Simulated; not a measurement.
# BeP, PBE: a self-consistent calculation at fixed positions

Program: an electronic-structure code (development build), plane waves with its own PAW datasets. The system is an isolated atom, molecule or cluster in a periodic box.

## Input

Lengths are in Å, energies in eV and positions fractional. Keys for the starting density, mixing and convergence are left out.

```yaml
crystal:
  lattice:
    - [7.890972, 0.0, 0.0]
    - [0.0, 6.865248, 0.0]
    - [0.0, 0.0, 10.100548]
  atoms:
    - { symbol: Be, position: [0.914443, 0.184627, 0.1122] }
    - { symbol: P, position: [0.801882, 0.359989, 0.011441] }
kpoints:
  mp_grid: { grid: [1, 1, 1], shift: [0.0, 0.0, 0.0] }
magnetization:
  spin_polarized: false
scf:
  occupations: { method: fermi_dirac }
  lower_state_search: "off"
hamiltonian:
  pseudopotentials: { kind: paw }
  xc: pbe
basis:
  ecutwfc: 420
```

## Result

- Free energy: -842.7046 eV per cell, -421.3523 eV per atom (its zero depends on the PAW datasets)
- Energy extrapolated to zero smearing: -842.5918 eV per cell
- Valence electrons: 7
- k-points at the start of the run: 1
- Spin: not polarised

Electrons near each atom are the smooth valence density's integral over a sphere (radii in Å: Be 1.31, P 1.39). The spheres may overlap, only waves up to 11 Å⁻¹ are summed, and the values aren't ionic charges.

| Atom | Electrons |
|---|---|
| Be 1 | 1.73 |
| P 2 | 4.23 |

Long-wave Fourier components of the smooth valence density, as its integral over the cell times exp(-iG·r), in electrons:

| h k l | d, Å | Re | Im |
|---|---|---|---|
| 0 0 1 | 10.101 | 5.97 | -1.28 |
| 1 0 0 | 7.891 | 2.60 | 5.04 |
| 0 1 0 | 6.865 | -2.34 | -4.61 |
| 1 0 1 | 6.218 | 2.91 | 3.71 |
| 1 0 -1 | 6.218 | 1.38 | 5.06 |
| 0 1 1 | 5.678 | -3.07 | -3.84 |
| 0 1 -1 | 5.678 | -1.20 | -3.99 |
| 1 1 0 | 5.179 | 2.72 | -3.74 |
| 1 -1 0 | 5.179 | -3.84 | -0.13 |
| 0 0 2 | 5.050 | 3.82 | -1.57 |
| 1 1 1 | 4.609 | 1.74 | -3.81 |
| 1 1 -1 | 4.609 | 2.90 | -2.70 |
| 1 -1 1 | 4.609 | -2.92 | 0.28 |
| 1 -1 -1 | 4.609 | -3.80 | -0.84 |

This state isn't known to be the ground state.
